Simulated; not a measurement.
# Na4HgP2H, a composed functional: a self-consistent calculation at fixed positions

Program: an electronic-structure code (development build), plane waves with its own PAW datasets. The cell is a crystal's, with a point defect. It was generated, and needn't be a real material. It carries a charge of +1 e.

## Input

Lengths are in Å, energies in eV and positions fractional. Keys for the starting density, mixing and convergence are left out.

```yaml
crystal:
  lattice:
    - [5.160323, 0.001766, 0.007406]
    - [-2.578632, 4.472347, 0.007422]
    - [0.011525, -2.960391, 8.724658]
  atoms:
    - { symbol: Na, position: [0.184234, 0.404127, 0.630566] }
    - { symbol: Na, position: [0.771161, 0.55844, 0.371821] }
    - { symbol: Hg, position: [0.96081, 0.968444, 0.979782] }
    - { symbol: P, position: [0.035369, 0.174276, 0.285721] }
    - { symbol: P, position: [0.93429, 0.834819, 0.726168] }
    - { symbol: Na, position: [0.376902, 0.775695, 0.191185] }
    - { symbol: Na, position: [0.604817, 0.212968, 0.787248] }
    - { symbol: H, position: [0.72731, 0.233509, 0.092595] }
kpoints:
  mp_grid: { grid: [3, 3, 1], shift: [0, 0, 0] }
magnetization:
  spin_polarized: false
scf:
  occupations: { method: fermi_dirac }
hamiltonian:
  pseudopotentials: { kind: paw }
  xc:
    exchange: pbe
    correlation: pbe
    exx: { coeff: 0.333, omega: 0.337 }
total_charge: 1
basis:
  ecutwfc: 420
```

## Result

The hybrid ran on the mesh above. Its free energy and density were then corrected to a 4×4×2 mesh, by adding the change that a PBE run showed between the two meshes.

- Free energy: -21296.3188 eV per cell, -2662.0399 eV per atom (its zero depends on the PAW datasets)
- Valence electrons: 66
- k-points at the start of the run: 5
- Spin: not polarised

Electrons near each atom are the smooth valence density's integral over a sphere (radii in Å: Na 1.40, Hg 1.40, P 1.39, H 0.66). The spheres may overlap, only waves up to 11 Å⁻¹ are summed, and the values aren't ionic charges.

| Atom | Electrons |
|---|---|
| Na 1 | 8.20 |
| Na 2 | 8.20 |
| Hg 3 | 18.68 |
| P 4 | 4.09 |
| P 5 | 4.51 |
| Na 6 | 8.18 |
| Na 7 | 8.21 |
| H 8 | 0.48 |

Long-wave Fourier components of the smooth valence density, as the integral over the cell of the density times exp(-iG·r), in electrons:

| h k l | d, Å | Re | Im |
|---|---|---|---|
| 0 0 1 | 8.732 | 11.1 | 2.45 |
| 1 0 0 | 4.411 | 14.0 | 5.27 |
| 0 1 -1 | 4.406 | 12.1 | 1.35 |
| 1 -1 0 | 4.405 | 10.9 | 1.12 |
| 0 0 2 | 4.366 | -3.74 | 1.92 |
| 0 1 0 | 4.240 | 8.06 | 0.84 |
| 1 -1 1 | 4.229 | 10.4 | 3.61 |
| 1 0 -1 | 4.225 | 8.55 | 0.40 |
| 1 0 1 | 3.701 | 6.54 | 5.25 |
| 1 -1 -1 | 3.691 | 6.03 | -1.61 |
| 0 1 -2 | 3.685 | 8.26 | 0.79 |
| 0 1 1 | 3.410 | 35.5 | 6.97 |
| 1 -1 2 | 3.400 | 35.5 | 6.73 |
| 1 0 -2 | 3.393 | 35.5 | 0.28 |

This state isn't known to be the ground state.
